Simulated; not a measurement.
# CaHfO3, r2SCAN: a self-consistent calculation at fixed positions

Program: an electronic-structure code (development build), plane waves with its own PAW datasets. The cell is a known structure type with other elements put in, at an estimated volume, with no exact symmetry. It was generated, and needn't be a real material.

## Input

Lengths are in Å, energies in eV and positions fractional. Keys for the starting density, mixing and convergence are left out.

```yaml
crystal:
  lattice:
    - [3.98976668, -0.05279161, -0.07932993]
    - [-0.05279161, 3.90011861, -0.13434989]
    - [-0.07932993, -0.13434989, 4.02226483]
  atoms:
    - { symbol: Ca, position: [0.006874, 0.999927, 1.4e-05] }
    - { symbol: Hf, position: [0.482621, 0.510658, 0.502225] }
    - { symbol: O, position: [0.50385, 0.491875, 0.021217] }
    - { symbol: O, position: [0.004295, 0.50584, 0.508169] }
    - { symbol: O, position: [0.505817, 0.993554, 0.50288] }
kpoints:
  mp_grid: { grid: [5, 5, 5], shift: [0.0, 0.0, 0.0] }
magnetization:
  spin_polarized: false
scf:
  occupations: { method: fermi_dirac }
  lower_state_search: "off"
hamiltonian:
  pseudopotentials: { kind: paw }
  xc: r2scan
basis:
  ecutwfc: 500
```

## Result

- Free energy: -19269.4228 eV per cell, -3853.8846 eV per atom (its zero depends on the PAW datasets)
- Energy extrapolated to zero smearing: -19269.4228 eV per cell
- Valence electrons: 54
- k-points at the start of the run: 63
- Spin: not polarised

Electrons near each atom are the smooth valence density's integral over a sphere (radii in Å: Ca 1.40, Hf 1.40, O 0.95). The spheres may overlap, only waves up to 11 Å⁻¹ are summed, and the values aren't ionic charges.

| Atom | Electrons |
|---|---|
| Ca 1 | 8.29 |
| Hf 2 | 25.21 |
| O 3 | 5.84 |
| O 4 | 5.87 |
| O 5 | 5.90 |

Long-wave Fourier components of the smooth valence density, as the integral over the cell of the density times exp(-iG·r), in electrons:

| h k l | d, Å | Re | Im |
|---|---|---|---|
| 0 0 1 | 4.013 | -18.8 | -0.05 |
| 1 0 0 | 3.986 | -18.5 | -2.32 |
| 0 1 0 | 3.892 | -18.5 | 1.47 |
| 0 1 -1 | 2.895 | 18.0 | -1.93 |
| 1 0 -1 | 2.888 | 17.8 | 1.17 |
| 1 -1 0 | 2.826 | 17.3 | 2.68 |
| 1 0 1 | 2.772 | 17.4 | 2.14 |
| 1 1 0 | 2.746 | 17.2 | 0.86 |
| 0 1 1 | 2.703 | 17.0 | -1.44 |
| 1 1 -1 | 2.352 | 1.21 | -0.36 |
| 1 -1 1 | 2.333 | 1.28 | -3.80 |
| 1 -1 -1 | 2.288 | 1.34 | -2.64 |
| 1 1 1 | 2.189 | 0.85 | -1.37 |
| 0 0 2 | 2.006 | 25.1 | -1.62 |

This state isn't known to be the ground state.
